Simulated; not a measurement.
# F12Ti2Rb3K2, r2SCAN: a self-consistent calculation at fixed positions

Program: an electronic-structure code (development build), plane waves with its own PAW datasets. The cell is a crystal's, with a point defect. It was generated, and needn't be a real material.

## Input

Lengths are in Å, energies in eV and positions fractional. Keys for the starting density, mixing and convergence are left out.

```yaml
crystal:
  lattice:
    - [-4.513868, 0.005579, 4.516145]
    - [4.526598, -0.013054, 4.528875]
    - [-0.018633, 9.049361, -0.007476]
  atoms:
    - { symbol: F, position: [0.285063, 0.716765, 0.49703], spin: 0.0 }
    - { symbol: F, position: [0.782487, 0.225584, 0.994488], spin: 0.0 }
    - { symbol: F, position: [0.992785, 0.007279, 0.225075], spin: 0.0 }
    - { symbol: F, position: [0.492874, 0.500113, 0.723301], spin: 0.0 }
    - { symbol: F, position: [0.216693, 0.77233, 0.000719], spin: 0.0 }
    - { symbol: F, position: [0.717888, 0.27455, 0.498194], spin: 0.0 }
    - { symbol: F, position: [0.993344, 0.006066, 0.781588], spin: 0.0 }
    - { symbol: F, position: [0.493919, 0.507824, 0.280432], spin: 0.0 }
    - { symbol: F, position: [0.214044, 0.229703, 0.003743], spin: 0.0 }
    - { symbol: F, position: [0.725268, 0.724034, 0.50859], spin: 0.0 }
    - { symbol: F, position: [0.285012, 0.273028, 0.497257], spin: 0.0 }
    - { symbol: F, position: [0.795337, 0.768633, 0.9926], spin: 0.0 }
    - { symbol: Ti, position: [0.99843, 0.995888, 0.003106], spin: 1.0 }
    - { symbol: Ti, position: [0.505424, 0.498124, 0.506039], spin: 1.0 }
    - { symbol: Rb, position: [0.002255, 0.508106, 0.243263], spin: 0.0 }
    - { symbol: Rb, position: [0.501752, 0.99909, 0.75046], spin: 0.0 }
    - { symbol: Rb, position: [0.00272, 0.510351, 0.756908], spin: 0.0 }
    - { symbol: K, position: [0.006235, 0.0168, 0.492744], spin: 0.0 }
    - { symbol: K, position: [0.495569, 0.50422, 0.001584], spin: 0.0 }
kpoints:
  mp_grid: { grid: [3, 3, 2], shift: [0.0, 0.0, 0.0] }
magnetization:
  spin_polarized: true
scf:
  occupations: { method: fermi_dirac, width: 0.0387 }
hamiltonian:
  pseudopotentials: { kind: paw }
  xc: r2scan
basis:
  ecutwfc: 500
```

## Result

- Free energy: -27673.7876 eV per cell, -1456.5151 eV per atom (its zero depends on the PAW datasets)
- Energy extrapolated to zero smearing: -27673.7611 eV per cell
- Valence electrons: 153
- k-points at the start of the run: 10
- Spin: collinear
- Total spin moment of the cell: about 1.0 μB

Electrons near each atom are the smooth valence density's integral over a sphere (radii in Å: F 0.96, Ti 1.40, Rb 1.40, K 1.40). The spheres may overlap, only waves up to 11 Å⁻¹ are summed, and the values aren't ionic charges. The spin moments are the program's own, from other spheres that don't overlap.

| Atom | Electrons | Spin moment, μB |
|---|---|---|
| F 1 | 6.72 | -0.01 |
| F 2 | 6.72 | 0.00 |
| F 3 | 6.72 | 0.00 |
| F 4 | 6.74 | 0.00 |
| F 5 | 6.73 | 0.00 |
| F 6 | 6.72 | -0.01 |
| F 7 | 6.73 | 0.00 |
| F 8 | 6.71 | 0.00 |
| F 9 | 6.72 | 0.00 |
| F 10 | 6.71 | 0.00 |
| F 11 | 6.72 | 0.00 |
| F 12 | 6.73 | 0.00 |
| Ti 13 | 11.24 | 0.40 |
| Ti 14 | 11.25 | 0.36 |
| Rb 15 | 7.44 | 0.00 |
| Rb 16 | 7.44 | 0.00 |
| Rb 17 | 7.44 | 0.00 |
| K 18 | 7.91 | 0.00 |
| K 19 | 7.90 | 0.00 |

Long-wave Fourier components of the smooth valence density, as its integral over the cell times exp(-iG·r), in electrons:

| h k l | d, Å | Re | Im |
|---|---|---|---|
| 0 0 1 | 9.049 | 0.69 | 7.94 |
| 0 1 0 | 6.403 | -8.05 | 0.10 |
| 1 0 0 | 6.385 | 7.99 | -0.19 |
| 0 1 -1 | 5.237 | 17.4 | -4.53 |
| 1 0 1 | 5.221 | 20.1 | -7.41 |
| 0 1 1 | 5.217 | 16.4 | 6.96 |
| 1 0 -1 | 5.213 | 22.5 | 7.09 |
| 0 0 2 | 4.525 | 40.2 | 0.90 |
| 1 1 0 | 4.522 | 40.3 | 1.26 |
| 1 -1 0 | 4.520 | 40.3 | 1.31 |
| 1 -1 1 | 4.050 | -0.50 | -5.51 |
| 1 1 -1 | 4.048 | 0.26 | 7.46 |
| 1 1 1 | 4.043 | -0.77 | -4.86 |
| 1 -1 -1 | 4.037 | -1.16 | 5.31 |

This state isn't known to be the ground state.
